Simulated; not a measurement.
# GdH2, PBE: a self-consistent calculation at fixed positions

Program: an electronic-structure code (development build), plane waves with its own PAW datasets. The cell is a known structure type with other elements put in, then strained and with its atoms displaced. It was generated, and needn't be a real material.

## Input

Lengths are in Å, energies in eV and positions fractional. Keys for the starting density, mixing and convergence are left out.

```yaml
crystal:
  lattice:
    - [0.031712, 2.638786, 2.706033]
    - [2.661396, -0.08148, 2.819225]
    - [2.648937, 2.739519, -0.069021]
  atoms:
    - { symbol: Gd, position: [0.043053, 0.003808, 0.976302] }
    - { symbol: H, position: [0.214645, 0.237223, 0.363514] }
    - { symbol: H, position: [0.780908, 0.764985, 0.80546] }
kpoints:
  mp_grid: { grid: [6, 6, 6], shift: [0.0, 0.5, 0.5] }
magnetization:
  spin_polarized: false
scf:
  occupations: { method: fermi_dirac }
  lower_state_search: "off"
hamiltonian:
  pseudopotentials: { kind: paw }
  xc: pbe
basis:
  ecutwfc: 420
```

## Result

- Free energy: -9358.3839 eV per cell, -3119.4613 eV per atom (its zero depends on the PAW datasets)
- Energy extrapolated to zero smearing: -9357.9868 eV per cell
- Valence electrons: 20
- k-points at the start of the run: 108
- Spin: not polarised

Electrons near each atom are the smooth valence density's integral over a sphere (radii in Å: Gd 1.40, H 0.66). The spheres may overlap, only waves up to 11 Å⁻¹ are summed, and the values aren't ionic charges.

| Atom | Electrons |
|---|---|
| Gd 1 | 15.86 |
| H 2 | 0.69 |
| H 3 | 0.68 |

Long-wave Fourier components of the smooth valence density, as the integral over the cell of the density times exp(-iG·r), in electrons:

| h k l | d, Å | Re | Im |
|---|---|---|---|
| 0 1 0 | 3.216 | 11.3 | -0.27 |
| 0 0 1 | 3.197 | 10.7 | 1.76 |
| 1 1 1 | 3.097 | 10.5 | -1.49 |
| 1 0 0 | 3.048 | 10.6 | -2.84 |
| 1 1 0 | 2.792 | 8.05 | -2.90 |
| 1 0 1 | 2.725 | 8.36 | -0.44 |
| 0 1 1 | 2.639 | 8.13 | 1.92 |
| 0 1 -1 | 2.018 | 7.50 | -0.68 |
| 1 2 1 | 1.934 | 7.01 | -1.52 |
| 1 1 2 | 1.903 | 6.58 | -0.76 |
| 1 0 -1 | 1.902 | 6.32 | -2.07 |
| 2 1 1 | 1.889 | 6.28 | -2.86 |
| 1 -1 0 | 1.888 | 6.76 | -1.47 |
| 1 2 0 | 1.709 | 4.48 | -1.57 |

This state isn't known to be the ground state. Spin polarisation was switched off, and a magnetic state may lie much lower.
